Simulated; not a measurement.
# BSn2F6, r2SCAN: a self-consistent calculation at fixed positions

Program: an electronic-structure code (development build), plane waves with its own PAW datasets. The cell is a known structure type with other elements put in, then strained and with its atoms displaced. It was generated, and needn't be a real material.

## Input

Lengths are in Å, energies in eV and positions fractional. Keys for the starting density, mixing and convergence are left out.

```yaml
crystal:
  lattice:
    - [0.045346, 3.855379, 3.783471]
    - [3.922064, -0.051202, 3.880019]
    - [3.779753, 3.809616, 0.091109]
  atoms:
    - { symbol: B, position: [0.004665, 0.988067, 0.010411] }
    - { symbol: Sn, position: [0.240639, 0.248208, 0.261374] }
    - { symbol: Sn, position: [0.754204, 0.750382, 0.743914] }
    - { symbol: F, position: [0.792465, 0.203864, 0.208561] }
    - { symbol: F, position: [0.210363, 0.795235, 0.202866] }
    - { symbol: F, position: [0.206583, 0.78997, 0.797826] }
    - { symbol: F, position: [0.784207, 0.199801, 0.792701] }
    - { symbol: F, position: [0.211058, 0.216011, 0.796298] }
    - { symbol: F, position: [0.790714, 0.775923, 0.219788] }
kpoints:
  mp_grid: { grid: [4, 4, 4], shift: [0.5, 0.5, 0.0] }
magnetization:
  spin_polarized: false
scf:
  occupations: { method: fermi_dirac }
  lower_state_search: "off"
hamiltonian:
  pseudopotentials: { kind: paw }
  xc: r2scan
basis:
  ecutwfc: 500
```

## Result

- Free energy: -17092.3884 eV per cell, -1899.1543 eV per atom (its zero depends on the PAW datasets)
- Energy extrapolated to zero smearing: -17092.3535 eV per cell
- Valence electrons: 73
- k-points at the start of the run: 32
- Spin: not polarised

Electrons near each atom are the smooth valence density's integral over a sphere (radii in Å: B 1.15, Sn 1.40, F 0.96). The spheres may overlap, only waves up to 11 Å⁻¹ are summed, and the values aren't ionic charges.

| Atom | Electrons |
|---|---|
| B 1 | 4.20 |
| Sn 2 | 11.89 |
| Sn 3 | 11.89 |
| F 4 | 6.80 |
| F 5 | 6.82 |
| F 6 | 6.81 |
| F 7 | 6.77 |
| F 8 | 6.78 |
| F 9 | 6.79 |

Long-wave Fourier components of the smooth valence density, as its integral over the cell times exp(-iG·r), in electrons:

| h k l | d, Å | Re | Im |
|---|---|---|---|
| 0 1 0 | 4.527 | 11.3 | 0.29 |
| 1 1 1 | 4.448 | 10.5 | 0.03 |
| 1 0 0 | 4.375 | 11.9 | 0.02 |
| 0 0 1 | 4.307 | 10.4 | -0.24 |
| 1 0 1 | 3.857 | -4.13 | -1.34 |
| 0 1 1 | 3.824 | -3.82 | 0.30 |
| 1 1 0 | 3.783 | -4.44 | 0.12 |
| 1 2 1 | 2.758 | 7.69 | 0.69 |
| 1 -1 0 | 2.750 | 8.34 | -0.12 |
| 0 1 -1 | 2.701 | 7.88 | 0.13 |
| 2 1 1 | 2.700 | 7.32 | 0.04 |
| 1 1 2 | 2.682 | 8.02 | -1.49 |
| 1 0 -1 | 2.625 | 7.67 | -0.07 |
| 0 2 1 | 2.354 | -1.54 | 0.04 |

This state isn't known to be the ground state.
